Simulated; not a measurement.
# Hg3CuIr4Sn4, LDA: a self-consistent calculation at fixed positions

Program: an electronic-structure code (development build), plane waves with its own PAW datasets. The cell is a crystal's, with a point defect. It was generated, and needn't be a real material.

## Input

Lengths are in Å, energies in eV and positions fractional. Keys for the starting density, mixing and convergence are left out.

```yaml
crystal:
  lattice:
    - [6.522666, 3.779295, 0.004005]
    - [-2.167384, 3.767452, -0.001032]
    - [4.350061, 0.006446, 8.70533]
  atoms:
    - { symbol: Hg, position: [0.046104, 0.648311, 0.252793] }
    - { symbol: Cu, position: [0.538128, 0.10485, 0.257755] }
    - { symbol: Hg, position: [0.459838, 0.864989, 0.735696] }
    - { symbol: Hg, position: [0.95517, 0.363626, 0.738839] }
    - { symbol: Ir, position: [0.992909, 0.987596, 0.000155] }
    - { symbol: Ir, position: [0.506063, 0.493969, 0.999432] }
    - { symbol: Ir, position: [0.22899, 0.718719, 0.502655] }
    - { symbol: Ir, position: [0.746512, 0.23472, 0.488209] }
    - { symbol: Sn, position: [0.30461, 0.392732, 0.754891] }
    - { symbol: Sn, position: [0.792243, 0.885763, 0.755122] }
    - { symbol: Sn, position: [0.198099, 0.13909, 0.255663] }
    - { symbol: Sn, position: [0.706069, 0.652481, 0.256765] }
kpoints:
  mp_grid: { grid: [3, 4, 2], shift: [0.5, 0.5, 0.5] }
magnetization:
  spin_polarized: false
scf:
  occupations: { method: fermi_dirac, width: 0.0731 }
  lower_state_search: "off"
hamiltonian:
  pseudopotentials: { kind: paw }
  xc: lda
basis:
  ecutwfc: 420
```

## Result

- Free energy: -117276.0591 eV per cell, -9773.0049 eV per atom (its zero depends on the PAW datasets)
- Energy extrapolated to zero smearing: -117275.9186 eV per cell
- Valence electrons: 203
- k-points at the start of the run: 12
- Spin: not polarised

Electrons near each atom are the smooth valence density's integral over a sphere (radii in Å: Hg 1.40, Cu 1.40, Ir 1.40, Sn 1.40). The spheres may overlap, only waves up to 11 Å⁻¹ are summed, and the values aren't ionic charges.

| Atom | Electrons |
|---|---|
| Hg 1 | 18.88 |
| Cu 2 | 18.43 |
| Hg 3 | 18.90 |
| Hg 4 | 18.82 |
| Ir 5 | 15.45 |
| Ir 6 | 15.44 |
| Ir 7 | 15.46 |
| Ir 8 | 15.50 |
| Sn 9 | 12.45 |
| Sn 10 | 12.45 |
| Sn 11 | 12.40 |
| Sn 12 | 12.28 |

Long-wave Fourier components of the smooth valence density, as its integral over the cell times exp(-iG·r), in electrons:

| h k l | d, Å | Re | Im |
|---|---|---|---|
| 0 0 1 | 8.703 | -4.36 | -0.53 |
| 1 0 1 | 6.920 | -0.95 | -0.49 |
| 1 0 0 | 6.915 | 1.10 | 1.47 |
| 1 0 2 | 4.600 | -0.35 | 0.14 |
| 1 0 -1 | 4.595 | -0.71 | 1.45 |
| 0 0 2 | 4.351 | -52.5 | 1.69 |
| 0 1 -1 | 4.217 | -0.93 | 5.51 |
| 0 1 0 | 4.216 | 2.96 | 3.50 |
| 1 1 0 | 3.770 | 1.09 | 8.73 |
| 2 0 1 | 3.769 | -7.35 | 3.50 |
| 1 -1 1 | 3.760 | 2.20 | -2.43 |
| 0 1 -2 | 3.479 | -8.24 | -2.60 |
| 0 1 1 | 3.478 | 1.43 | -4.28 |
| 2 0 2 | 3.460 | -15.3 | -8.08 |

This state isn't known to be the ground state.
